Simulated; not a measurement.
# Pb2F2Cl2, PBE: a self-consistent calculation at fixed positions

Program: an electronic-structure code (development build), plane waves with its own PAW datasets. The cell matches entry 1536802 of the Crystallography Open Database, at 1.002 times its volume per atom.

## Input

Lengths are in Å, energies in eV and positions fractional. Keys for the starting density, mixing and convergence are left out.

```yaml
crystal:
  lattice:
    - [4.108773, 0.0, 0.0]
    - [0.0, 4.108773, 0.0]
    - [0.0, 0.0, 7.230929]
  atoms:
    - { symbol: Pb, position: [0.25, 0.25, 0.2055] }
    - { symbol: Pb, position: [0.75, 0.75, 0.7945] }
    - { symbol: F, position: [0.75, 0.25, 0.0] }
    - { symbol: F, position: [0.25, 0.75, 0.0] }
    - { symbol: Cl, position: [0.25, 0.25, 0.6485] }
    - { symbol: Cl, position: [0.75, 0.75, 0.3515] }
kpoints:
  mp_grid: { grid: [5, 5, 3], shift: [0.0, 0.0, 0.5] }
magnetization:
  spin_polarized: false
scf:
  occupations: { method: fermi_dirac, width: 0.0434 }
  lower_state_search: "off"
hamiltonian:
  pseudopotentials: { kind: paw }
  xc: pbe
total_charge: 1
basis:
  ecutwfc: 420
```

## Result

- Free energy: -27599.1211 eV per cell, -4599.8535 eV per atom (its zero depends on the PAW datasets)
- Energy extrapolated to zero smearing: -27599.0974 eV per cell
- Valence electrons: 55
- k-points at the start of the run: 12
- Spin: not polarised

Electrons near each atom are the smooth valence density's integral over a sphere (radii in Å: Pb 1.40, F 0.96, Cl 1.28). The spheres may overlap, only waves up to 11 Å⁻¹ are summed, and the values aren't ionic charges.

| Atom | Electrons |
|---|---|
| Pb 1 | 11.61 |
| Pb 2 | 11.61 |
| F 3 | 6.63 |
| F 4 | 6.63 |
| Cl 5 | 6.04 |
| Cl 6 | 6.04 |

Long-wave Fourier components of the smooth valence density, as its integral over the cell times exp(-iG·r), in electrons:

| h k l | d, Å | Re | Im |
|---|---|---|---|
| 0 0 1 | 7.231 | 12.8 | 0.00 |
| 0 0 2 | 3.615 | -5.43 | 0.00 |
| 0 1 1 | 3.572 | -9.70 | 0.00 |
| 0 1 -1 | 3.572 | 9.70 | 0.00 |
| 1 0 1 | 3.572 | -9.70 | 0.00 |
| 1 0 -1 | 3.572 | 9.70 | 0.00 |
| 1 1 0 | 2.905 | -10.2 | 0.00 |
| 1 -1 0 | 2.905 | 10.2 | 0.00 |
| 0 1 2 | 2.714 | -12.7 | 0.00 |
| 0 1 -2 | 2.714 | 12.7 | 0.00 |
| 1 0 2 | 2.714 | -12.7 | 0.00 |
| 1 0 -2 | 2.714 | 12.7 | 0.00 |
| 1 1 1 | 2.696 | 10.1 | 0.00 |
| 1 1 -1 | 2.696 | 10.1 | 0.00 |

This state isn't known to be the ground state.
